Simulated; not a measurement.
# HGeSrGa, a composed functional: a self-consistent calculation at fixed positions

Program: an electronic-structure code (development build), plane waves with its own PAW datasets. The cell is strained, with displaced atoms. It was generated, and needn't be a real material.

## Input

Lengths are in Å, energies in eV and positions fractional. Keys for the starting density, mixing and convergence are left out.

```yaml
crystal:
  lattice:
    - [2.1801, 3.685949, 0.017665]
    - [-2.110882, 3.645985, 0.035498]
    - [-0.021065, 0.036258, 5.105011]
  atoms:
    - { symbol: H, position: [0.753122, 0.612024, 0.867287] }
    - { symbol: Ge, position: [0.346127, 0.317496, 0.407981] }
    - { symbol: Sr, position: [0.014895, 0.97323, 0.985358] }
    - { symbol: Ga, position: [0.642782, 0.730734, 0.577788] }
kpoints:
  mp_grid: { grid: [5, 5, 4], shift: [0.0, 0.0, 0.0] }
magnetization:
  spin_polarized: false
scf:
  occupations: { method: tetrahedron }
  lower_state_search: "off"
hamiltonian:
  pseudopotentials: { kind: paw }
  xc: { exchange: rpw86, correlation: lda }
basis:
  ecutwfc: 420
```

## Result

- Free energy: -11852.8554 eV per cell, -2963.2138 eV per atom (its zero depends on the PAW datasets)
- Valence electrons: 38
- k-points at the start of the run: 51
- Spin: not polarised

Electrons near each atom are the smooth valence density's integral over a sphere (radii in Å: H 0.66, Ge 1.40, Sr 1.40, Ga 1.40). The spheres may overlap, only waves up to 11 Å⁻¹ are summed, and the values aren't ionic charges.

| Atom | Electrons |
|---|---|
| H 1 | 0.77 |
| Ge 2 | 13.08 |
| Sr 3 | 8.08 |
| Ga 4 | 12.38 |

Long-wave Fourier components of the smooth valence density, as its integral over the cell times exp(-iG·r), in electrons:

| h k l | d, Å | Re | Im |
|---|---|---|---|
| 0 0 1 | 5.104 | -12.4 | -0.07 |
| 1 0 0 | 3.733 | -6.80 | -0.79 |
| 0 1 0 | 3.673 | -0.78 | 1.56 |
| 1 1 0 | 3.665 | -7.56 | 1.93 |
| 1 0 -1 | 3.014 | 22.6 | -0.31 |
| 1 0 1 | 3.014 | 6.03 | 1.32 |
| 0 1 1 | 3.002 | -1.09 | 2.22 |
| 1 1 1 | 2.998 | 22.1 | -1.43 |
| 0 1 -1 | 2.961 | 17.9 | -1.18 |
| 1 1 -1 | 2.957 | 5.97 | -1.07 |
| 0 0 2 | 2.552 | 11.8 | 2.46 |
| 1 -1 0 | 2.145 | 16.8 | 1.31 |
| 2 1 0 | 2.141 | 18.1 | -1.66 |
| 0 1 2 | 2.110 | 12.7 | -0.41 |

This state isn't known to be the ground state.
